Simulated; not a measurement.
# NiF6Pt, r2SCAN: a self-consistent calculation at fixed positions

Program: an electronic-structure code (development build), plane waves with its own PAW datasets. The cell is strained, with displaced atoms. It was generated, and needn't be a real material.

## Input

Lengths are in Å, energies in eV and positions fractional. Keys for the starting density, mixing and convergence are left out.

```yaml
crystal:
  lattice:
    - [4.787617, -0.022932, 0.013003]
    - [-2.413668, 4.176679, 0.052179]
    - [-2.388401, 1.462543, 4.525694]
  atoms:
    - { symbol: Ni, position: [0.4459, 0.492387, 0.495006], spin: 2.0 }
    - { symbol: F, position: [0.225674, 0.112668, 0.751996], spin: 0.0 }
    - { symbol: F, position: [0.862291, 0.386915, 0.723134], spin: 0.0 }
    - { symbol: F, position: [0.625212, 0.742096, 0.759234], spin: 0.0 }
    - { symbol: F, position: [0.733232, 0.893163, 0.228257], spin: 0.0 }
    - { symbol: F, position: [0.112108, 0.605936, 0.25978], spin: 0.0 }
    - { symbol: F, position: [0.373961, 0.273375, 0.228747], spin: 0.0 }
    - { symbol: Pt, position: [0.005152, 0.014564, 0.986958], spin: 0.0 }
kpoints:
  mp_grid: { grid: [5, 5, 4], shift: [0.5, 0.5, 0.0] }
magnetization:
  spin_polarized: true
  magnetic_field: -174.92
scf:
  occupations: { method: fermi_dirac, width: 0.1421 }
hamiltonian:
  pseudopotentials: { kind: paw }
  xc: r2scan
basis:
  ecutwfc: 500
```

## Result

- Free energy: -23236.1931 eV per cell, -2904.5241 eV per atom (its zero depends on the PAW datasets)
- Energy extrapolated to zero smearing: -23236.1924 eV per cell
- Valence electrons: 78
- k-points at the start of the run: 51
- Spin: collinear
- Total spin moment of the cell: about -2.0 μB

Electrons near each atom are the smooth valence density's integral over a sphere (radii in Å: Ni 1.38, F 0.96, Pt 1.40). The spheres may overlap, only waves up to 11 Å⁻¹ are summed, and the values aren't ionic charges. The spin moments are the program's own, from other spheres that don't overlap.

| Atom | Electrons | Spin moment, μB |
|---|---|---|
| Ni 1 | 18.67 | -1.57 |
| F 2 | 6.97 | -0.04 |
| F 3 | 6.78 | -0.03 |
| F 4 | 6.81 | -0.03 |
| F 5 | 6.79 | -0.03 |
| F 6 | 6.86 | -0.04 |
| F 7 | 6.80 | -0.04 |
| Pt 8 | 18.16 | -0.04 |

Long-wave Fourier components of the smooth valence density, as its integral over the cell times exp(-iG·r), in electrons:

| h k l | d, Å | Re | Im |
|---|---|---|---|
| 0 0 1 | 4.511 | -0.96 | 0.62 |
| 1 -1 -1 | 3.994 | -1.22 | -4.70 |
| 1 0 0 | 3.974 | -0.84 | -4.59 |
| 0 1 0 | 3.949 | -3.22 | -2.18 |
| 0 1 1 | 3.591 | 31.2 | 2.11 |
| 1 -1 0 | 3.534 | 30.6 | 5.77 |
| 1 0 -1 | 3.498 | 28.4 | 2.13 |
| 1 0 1 | 2.643 | 15.3 | 5.58 |
| 1 -1 -2 | 2.639 | 17.4 | 1.38 |
| 0 1 -1 | 2.591 | 20.1 | -1.59 |
| 1 -2 -1 | 2.412 | 5.78 | 2.69 |
| 2 -1 -1 | 2.394 | 5.08 | 4.28 |
| 1 1 0 | 2.391 | 6.63 | 3.03 |
| 0 1 2 | 2.299 | -5.04 | -0.67 |

This state isn't known to be the ground state.
